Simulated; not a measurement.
# RuZr, PBE0: a self-consistent calculation at fixed positions

Program: an electronic-structure code (development build), plane waves with its own PAW datasets. The cell is strained, with displaced atoms. It was generated, and needn't be a real material.

## Input

Lengths are in Å, energies in eV and positions fractional. Keys for the starting density, mixing and convergence are left out.

```yaml
crystal:
  lattice:
    - [3.319358, -0.008852, -0.007701]
    - [-0.008852, 3.222402, -0.025355]
    - [-0.007701, -0.025355, 3.222824]
  atoms:
    - { symbol: Ru, position: [0.974835, 0.001411, 0.018103], spin: 2.0 }
    - { symbol: Zr, position: [0.534408, 0.450991, 0.522358] }
kpoints:
  mp_grid: { grid: [3, 3, 3], shift: [0, 0, 0] }
magnetization:
  spin_polarized: true
scf:
  occupations: { method: fermi_dirac, width: 0.0161 }
hamiltonian:
  pseudopotentials: { kind: paw }
  xc: pbe0
basis:
  ecutwfc: 420
```

## Result

The hybrid ran on the mesh above. Its free energy and density were then corrected to a 5×6×6 mesh, by adding the change that a PBE run showed between the two meshes.

- Free energy: -10067.2274 eV per cell, -5033.6137 eV per atom (its zero depends on the PAW datasets)
- Valence electrons: 28
- k-points at the start of the run: 14
- Spin: collinear, with every site's spin moment under 0.01 μB

Electrons near each atom are the smooth valence density's integral over a sphere (radii in Å: Ru 1.40, Zr 1.40). The spheres may overlap, only waves up to 11 Å⁻¹ are summed, and the values aren't ionic charges.

| Atom | Electrons |
|---|---|
| Ru 1 | 15.33 |
| Zr 2 | 10.17 |

Long-wave Fourier components of the smooth valence density, as its integral over the cell times exp(-iG·r), in electrons:

| h k l | d, Å | Re | Im |
|---|---|---|---|
| 1 0 0 | 3.319 | 4.03 | 3.12 |
| 0 0 1 | 3.223 | 3.95 | -0.28 |
| 0 1 0 | 3.222 | 4.25 | -2.06 |
| 1 -1 0 | 2.318 | 10.6 | -0.82 |
| 1 0 -1 | 2.318 | 11.0 | 1.63 |
| 1 0 1 | 2.307 | 10.9 | -1.08 |
| 1 1 0 | 2.306 | 11.1 | 1.44 |
| 0 1 -1 | 2.297 | 10.7 | 2.47 |
| 0 1 1 | 2.261 | 10.7 | -0.20 |
| 1 -1 1 | 1.889 | 2.90 | 1.98 |
| 1 1 -1 | 1.888 | 2.23 | 0.69 |
| 1 -1 -1 | 1.875 | 2.30 | 2.41 |
| 1 1 1 | 1.862 | 2.28 | 0.30 |
| 2 0 0 | 1.660 | 5.55 | 0.39 |

This state isn't known to be the ground state.
